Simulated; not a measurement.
# Ge2Ag2SrCa4I2P2, PBE: a self-consistent calculation at fixed positions

Program: an electronic-structure code (development build), plane waves with its own PAW datasets. The cell is a stack of two films. It was generated, and needn't be a real material.

## Input

Lengths are in Å, energies in eV and positions fractional. Keys for the starting density, mixing and convergence are left out.

```yaml
crystal:
  lattice:
    - [7.396427, -0.010514, 0.081054]
    - [1.448817, 4.222837, 0.001038]
    - [0.144243, -0.044971, 12.997666]
  atoms:
    - { symbol: Ge, position: [0.966108, 0.130756, 0.25659] }
    - { symbol: Ge, position: [0.288931, 0.483743, 0.047578] }
    - { symbol: Ag, position: [0.176039, 0.498145, 0.217283] }
    - { symbol: Ag, position: [0.032487, 0.077794, 0.074836] }
    - { symbol: Sr, position: [0.609478, 0.807761, 0.140933] }
    - { symbol: Ca, position: [0.112418, 0.575976, 0.541265] }
    - { symbol: Ca, position: [0.169988, 0.099245, 0.874508] }
    - { symbol: Ca, position: [0.65944, 0.81179, 0.354916] }
    - { symbol: Ca, position: [0.777546, 0.238347, 0.696919] }
    - { symbol: I, position: [0.40701, 0.915161, 0.60827] }
    - { symbol: I, position: [0.552426, 0.372722, 0.943606] }
    - { symbol: P, position: [0.908687, 0.211347, 0.450721] }
    - { symbol: P, position: [0.966059, 0.648776, 0.791257] }
kpoints:
  mp_grid: { grid: [3, 4, 2], shift: [0.5, 0.5, 0.0] }
magnetization:
  spin_polarized: false
scf:
  occupations: { method: fermi_dirac }
  lower_state_search: "off"
hamiltonian:
  pseudopotentials: { kind: paw }
  xc: pbe
basis:
  ecutwfc: 420
```

## Result

- Free energy: -51123.8194 eV per cell, -3932.6015 eV per atom (its zero depends on the PAW datasets)
- Energy extrapolated to zero smearing: -51123.7521 eV per cell
- Valence electrons: 160
- k-points at the start of the run: 12
- Spin: not polarised

Electrons near each atom are the smooth valence density's integral over a sphere (radii in Å: Ge 1.40, Ag 1.40, Sr 1.40, Ca 1.40, I 1.40, P 1.39). The spheres may overlap, only waves up to 11 Å⁻¹ are summed, and the values aren't ionic charges.

| Atom | Electrons |
|---|---|
| Ge 1 | 12.90 |
| Ge 2 | 13.33 |
| Ag 3 | 18.10 |
| Ag 4 | 18.10 |
| Sr 5 | 8.03 |
| Ca 6 | 8.38 |
| Ca 7 | 8.47 |
| Ca 8 | 8.39 |
| Ca 9 | 8.37 |
| I 10 | 15.13 |
| I 11 | 15.26 |
| P 12 | 4.38 |
| P 13 | 4.37 |

Long-wave Fourier components of the smooth valence density, as its integral over the cell times exp(-iG·r), in electrons:

| h k l | d, Å | Re | Im |
|---|---|---|---|
| 0 0 1 | 12.995 | 26.6 | -21.6 |
| 1 0 0 | 6.998 | 16.7 | -21.4 |
| 0 0 2 | 6.497 | 3.23 | -28.1 |
| 1 0 1 | 6.222 | -3.46 | -35.0 |
| 1 0 -1 | 6.103 | 8.52 | 9.13 |
| 1 0 2 | 4.817 | -37.9 | -15.9 |
| 1 0 -2 | 4.708 | 1.99 | -5.23 |
| 0 0 3 | 4.332 | 6.58 | 18.1 |
| 1 1 0 | 4.280 | 12.4 | -2.77 |
| 0 1 0 | 4.225 | 0.43 | -15.4 |
| 1 1 1 | 4.074 | 31.3 | 13.6 |
| 1 1 -1 | 4.057 | 13.8 | 5.81 |
| 0 1 -1 | 4.026 | -12.2 | -26.2 |
| 0 1 1 | 4.010 | -8.70 | -15.6 |

This state isn't known to be the ground state.
